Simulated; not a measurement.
# Sc6Te2, PBE: a self-consistent calculation at fixed positions

Program: an electronic-structure code (development build), plane waves with its own PAW datasets. The cell is a known structure type with other elements put in, at an estimated volume. It was generated, and needn't be a real material.

## Input

Lengths are in Å, energies in eV and positions fractional. Keys for the starting density, mixing and convergence are left out.

```yaml
crystal:
  lattice:
    - [5.71886, 0.0, 0.0]
    - [0.0, 5.71886, 0.0]
    - [0.0, 0.0, 5.71886]
  atoms:
    - { symbol: Sc, position: [0.25, 0.0, 0.5] }
    - { symbol: Sc, position: [0.5, 0.75, 0.0] }
    - { symbol: Sc, position: [0.75, 0.0, 0.5] }
    - { symbol: Sc, position: [0.5, 0.25, 0.0] }
    - { symbol: Sc, position: [0.0, 0.5, 0.75] }
    - { symbol: Sc, position: [0.0, 0.5, 0.25] }
    - { symbol: Te, position: [0.0, 0.0, 0.0] }
    - { symbol: Te, position: [0.5, 0.5, 0.5] }
kpoints:
  mp_grid: { grid: [3, 3, 3], shift: [0.0, 0.0, 0.0] }
magnetization:
  spin_polarized: false
scf:
  occupations: { method: fermi_dirac, width: 0.0459 }
  lower_state_search: "off"
hamiltonian:
  pseudopotentials: { kind: paw }
  xc: pbe
basis:
  ecutwfc: 420
```

## Result

- Free energy: -26778.2110 eV per cell, -3347.2764 eV per atom (its zero depends on the PAW datasets)
- Energy extrapolated to zero smearing: -26778.1805 eV per cell
- Valence electrons: 98
- k-points at the start of the run: 4
- Spin: not polarised

Electrons near each atom are the smooth valence density's integral over a sphere (radii in Å: Sc 1.40, Te 1.40). The spheres may overlap, only waves up to 11 Å⁻¹ are summed, and the values aren't ionic charges.

| Atom | Electrons |
|---|---|
| Sc 1 | 9.55 |
| Sc 2 | 9.55 |
| Sc 3 | 9.55 |
| Sc 4 | 9.55 |
| Sc 5 | 9.55 |
| Sc 6 | 9.55 |
| Te 7 | 14.15 |
| Te 8 | 14.15 |

Long-wave Fourier components of the smooth valence density, as its integral over the cell times exp(-iG·r), in electrons:

| h k l | d, Å | Re | Im |
|---|---|---|---|
| 0 1 1 | 4.044 | 7.39 | 0.00 |
| 0 1 -1 | 4.044 | 7.39 | 0.00 |
| 1 0 1 | 4.044 | 7.39 | 0.00 |
| 1 0 -1 | 4.044 | 7.39 | 0.00 |
| 1 1 0 | 4.044 | 7.39 | 0.00 |
| 1 -1 0 | 4.044 | 7.39 | 0.00 |
| 0 0 2 | 2.859 | 30.5 | 0.00 |
| 0 2 0 | 2.859 | 30.5 | 0.00 |
| 2 0 0 | 2.859 | 30.5 | 0.00 |
| 0 1 2 | 2.558 | 21.5 | 0.00 |
| 0 1 -2 | 2.558 | 21.5 | 0.00 |
| 0 2 1 | 2.558 | -21.5 | 0.00 |
| 0 2 -1 | 2.558 | -21.5 | 0.00 |
| 1 0 2 | 2.558 | -21.5 | 0.00 |

This state isn't known to be the ground state.
